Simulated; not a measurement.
# Pb3TiF4Br4, PBE: a self-consistent calculation at fixed positions

Program: an electronic-structure code (development build), plane waves with its own PAW datasets. The cell is a crystal's, with a point defect. It was generated, and needn't be a real material.

## Input

Lengths are in Å, energies in eV and positions fractional. Keys for the starting density, mixing and convergence are left out.

```yaml
crystal:
  lattice:
    - [8.01831, 0.059972, 0.027105]
    - [0.029986, 4.084795, -0.012665]
    - [0.024608, -0.022996, 7.410851]
  atoms:
    - { symbol: Pb, position: [0.991995, 0.446407, 0.19471] }
    - { symbol: Pb, position: [0.470144, 0.456473, 0.150458] }
    - { symbol: Ti, position: [0.259435, 0.980054, 0.793731] }
    - { symbol: Pb, position: [0.759571, 0.984137, 0.795667] }
    - { symbol: F, position: [0.011305, 0.003111, 0.00802] }
    - { symbol: F, position: [0.501239, 0.011627, 0.005143] }
    - { symbol: F, position: [0.229339, 0.516472, 0.982107] }
    - { symbol: F, position: [0.749962, 0.462213, 0.965955] }
    - { symbol: Br, position: [0.028195, 0.54618, 0.654457] }
    - { symbol: Br, position: [0.492206, 0.479091, 0.665775] }
    - { symbol: Br, position: [0.228572, 0.947728, 0.344569] }
    - { symbol: Br, position: [0.743299, 0.983377, 0.404934] }
kpoints:
  mp_grid: { grid: [3, 5, 3], shift: [0.5, 0.5, 0.0] }
magnetization:
  spin_polarized: false
scf:
  occupations: { method: fermi_dirac }
  lower_state_search: "off"
hamiltonian:
  pseudopotentials: { kind: paw }
  xc: pbe
basis:
  ecutwfc: 420
```

## Result

- Free energy: -52591.1134 eV per cell, -4382.5928 eV per atom (its zero depends on the PAW datasets)
- Energy extrapolated to zero smearing: -52590.9514 eV per cell
- Valence electrons: 110
- k-points at the start of the run: 23
- Spin: not polarised

Electrons near each atom are the smooth valence density's integral over a sphere (radii in Å: Pb 1.40, Ti 1.40, F 0.96, Br 1.40). The spheres may overlap, only waves up to 11 Å⁻¹ are summed, and the values aren't ionic charges.

| Atom | Electrons |
|---|---|
| Pb 1 | 11.83 |
| Pb 2 | 11.90 |
| Ti 3 | 10.40 |
| Pb 4 | 11.86 |
| F 5 | 6.69 |
| F 6 | 6.73 |
| F 7 | 6.69 |
| F 8 | 6.70 |
| Br 9 | 6.11 |
| Br 10 | 6.10 |
| Br 11 | 6.11 |
| Br 12 | 6.10 |

Long-wave Fourier components of the smooth valence density, as its integral over the cell times exp(-iG·r), in electrons:

| h k l | d, Å | Re | Im |
|---|---|---|---|
| 1 0 0 | 8.018 | 1.69 | -1.79 |
| 0 0 1 | 7.411 | 29.5 | 4.02 |
| 1 0 1 | 5.460 | -5.54 | -4.09 |
| 1 0 -1 | 5.424 | 1.12 | 0.44 |
| 0 1 0 | 4.084 | 0.19 | -2.42 |
| 2 0 0 | 4.009 | 0.17 | 1.44 |
| 0 0 2 | 3.705 | -4.55 | -1.82 |
| 1 1 0 | 3.661 | 2.75 | 4.10 |
| 1 -1 0 | 3.618 | -3.06 | 0.92 |
| 0 1 -1 | 3.587 | 1.52 | -21.4 |
| 0 1 1 | 3.568 | -9.31 | 12.4 |
| 2 0 1 | 3.536 | 5.90 | -20.1 |
| 2 0 -1 | 3.516 | 3.19 | 23.2 |
| 1 0 2 | 3.372 | -6.42 | 4.69 |

This state isn't known to be the ground state.
